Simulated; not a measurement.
# Rh2YbIn2, PBE: a self-consistent calculation at fixed positions

Program: an electronic-structure code (development build), plane waves with its own PAW datasets. The cell is a known structure type with other elements put in, at an estimated volume. It was generated, and needn't be a real material.

## Input

Lengths are in Å, energies in eV and positions fractional. Keys for the starting density, mixing and convergence are left out.

```yaml
crystal:
  lattice:
    - [0.0, 4.405175, 0.0]
    - [4.405175, 0.0, 0.0]
    - [2.202588, 2.202588, -5.04277]
  atoms:
    - { symbol: Rh, position: [0.75, 0.25, 0.5] }
    - { symbol: Rh, position: [0.25, 0.75, 0.5] }
    - { symbol: Yb, position: [0.0, 0.0, 0.0] }
    - { symbol: In, position: [0.375, 0.375, 0.25] }
    - { symbol: In, position: [0.625, 0.625, 0.75] }
kpoints:
  mp_grid: { grid: [5, 5, 4], shift: [0.5, 0.5, 0.5] }
magnetization:
  spin_polarized: false
scf:
  occupations: { method: fermi_dirac }
  lower_state_search: "off"
hamiltonian:
  pseudopotentials: { kind: paw }
  xc: pbe
basis:
  ecutwfc: 420
```

## Result

- Free energy: -37797.6109 eV per cell, -7559.5222 eV per atom (its zero depends on the PAW datasets)
- Energy extrapolated to zero smearing: -37797.5314 eV per cell
- Valence electrons: 84
- k-points at the start of the run: 30
- Spin: not polarised

Electrons near each atom are the smooth valence density's integral over a sphere (radii in Å: Rh 1.40, Yb 1.40, In 1.40). The spheres may overlap, only waves up to 11 Å⁻¹ are summed, and the values aren't ionic charges.

| Atom | Electrons |
|---|---|
| Rh 1 | 16.40 |
| Rh 2 | 16.40 |
| Yb 3 | 21.95 |
| In 4 | 11.99 |
| In 5 | 11.99 |

Long-wave Fourier components of the smooth valence density, as its integral over the cell times exp(-iG·r), in electrons:

| h k l | d, Å | Re | Im |
|---|---|---|---|
| 0 0 1 | 5.043 | -8.29 | 0.00 |
| 0 1 0 | 4.037 | 5.70 | 0.00 |
| 0 1 1 | 4.037 | 5.70 | 0.00 |
| 1 0 0 | 4.037 | 5.70 | 0.00 |
| 1 0 1 | 4.037 | 5.70 | 0.00 |
| 1 1 1 | 3.115 | 10.2 | 0.00 |
| 1 -1 0 | 3.115 | 10.2 | 0.00 |
| 0 1 2 | 2.672 | 24.8 | 0.00 |
| 0 1 -1 | 2.672 | 24.8 | 0.00 |
| 1 0 2 | 2.672 | 24.8 | 0.00 |
| 1 0 -1 | 2.672 | 24.8 | 0.00 |
| 1 1 0 | 2.650 | 34.3 | 0.00 |
| 1 1 2 | 2.650 | 34.3 | 0.00 |
| 1 -1 1 | 2.650 | 34.3 | 0.00 |

This state isn't known to be the ground state.
